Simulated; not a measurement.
# Sr4S2O2, a composed functional: a self-consistent calculation at fixed positions

Program: an electronic-structure code (development build), plane waves with its own PAW datasets. The cell is a known structure type with other elements put in, then strained and with its atoms displaced. It was generated, and needn't be a real material.

## Input

Lengths are in Å, energies in eV and positions fractional. Keys for the starting density, mixing and convergence are left out.

```yaml
crystal:
  lattice:
    - [4.598277, -0.03219, 0.037446]
    - [-0.03219, 4.701031, -0.078393]
    - [0.073972, -0.154859, 9.381267]
  atoms:
    - { symbol: Sr, position: [0.776203, 0.737914, 0.157719] }
    - { symbol: Sr, position: [0.31497, 0.261102, 0.885884] }
    - { symbol: Sr, position: [0.27764, 0.729399, 0.470769] }
    - { symbol: Sr, position: [0.760002, 0.160853, 0.519596] }
    - { symbol: S, position: [0.26164, 0.264686, 0.187803] }
    - { symbol: S, position: [0.804555, 0.78964, 0.791451] }
    - { symbol: O, position: [0.768847, 0.751083, 0.412779] }
    - { symbol: O, position: [0.263294, 0.245887, 0.612717] }
kpoints:
  mp_grid: { grid: [4, 4, 2], shift: [0.0, 0.0, 0.5] }
magnetization:
  spin_polarized: false
scf:
  occupations: { method: fermi_dirac, width: 0.0125 }
  lower_state_search: "off"
hamiltonian:
  pseudopotentials: { kind: paw }
  xc: { exchange: r2scan, correlation: pbe }
basis:
  ecutwfc: 500
```

## Result

- Free energy: -17181.5485 eV per cell, -2147.6936 eV per atom (its zero depends on the PAW datasets)
- Energy extrapolated to zero smearing: -17181.5485 eV per cell
- Valence electrons: 64
- k-points at the start of the run: 16
- Spin: not polarised

Electrons near each atom are the smooth valence density's integral over a sphere (radii in Å: Sr 1.40, S 1.32, O 0.95). The spheres may overlap, only waves up to 11 Å⁻¹ are summed, and the values aren't ionic charges.

| Atom | Electrons |
|---|---|
| Sr 1 | 7.99 |
| Sr 2 | 7.97 |
| Sr 3 | 8.13 |
| Sr 4 | 8.25 |
| S 5 | 5.31 |
| S 6 | 5.22 |
| O 7 | 5.79 |
| O 8 | 5.64 |

Long-wave Fourier components of the smooth valence density, as its integral over the cell times exp(-iG·r), in electrons:

| h k l | d, Å | Re | Im |
|---|---|---|---|
| 0 0 1 | 9.377 | -12.2 | -0.94 |
| 0 1 0 | 4.699 | 2.68 | 0.80 |
| 0 0 2 | 4.688 | 7.54 | -0.15 |
| 1 0 0 | 4.598 | -0.93 | 0.29 |
| 0 1 -1 | 4.258 | -13.1 | -5.32 |
| 1 0 1 | 4.154 | 5.30 | -3.41 |
| 0 1 1 | 4.146 | 6.76 | -1.01 |
| 1 0 -1 | 4.103 | -6.46 | -0.85 |
| 0 1 -2 | 3.375 | 8.24 | -0.85 |
| 1 0 2 | 3.309 | -2.30 | -2.84 |
| 1 -1 0 | 3.308 | 17.0 | 0.32 |
| 0 1 2 | 3.265 | -4.51 | -1.51 |
| 1 1 0 | 3.264 | -15.5 | 8.18 |
| 1 0 -2 | 3.257 | -0.99 | 0.31 |

This state isn't known to be the ground state.
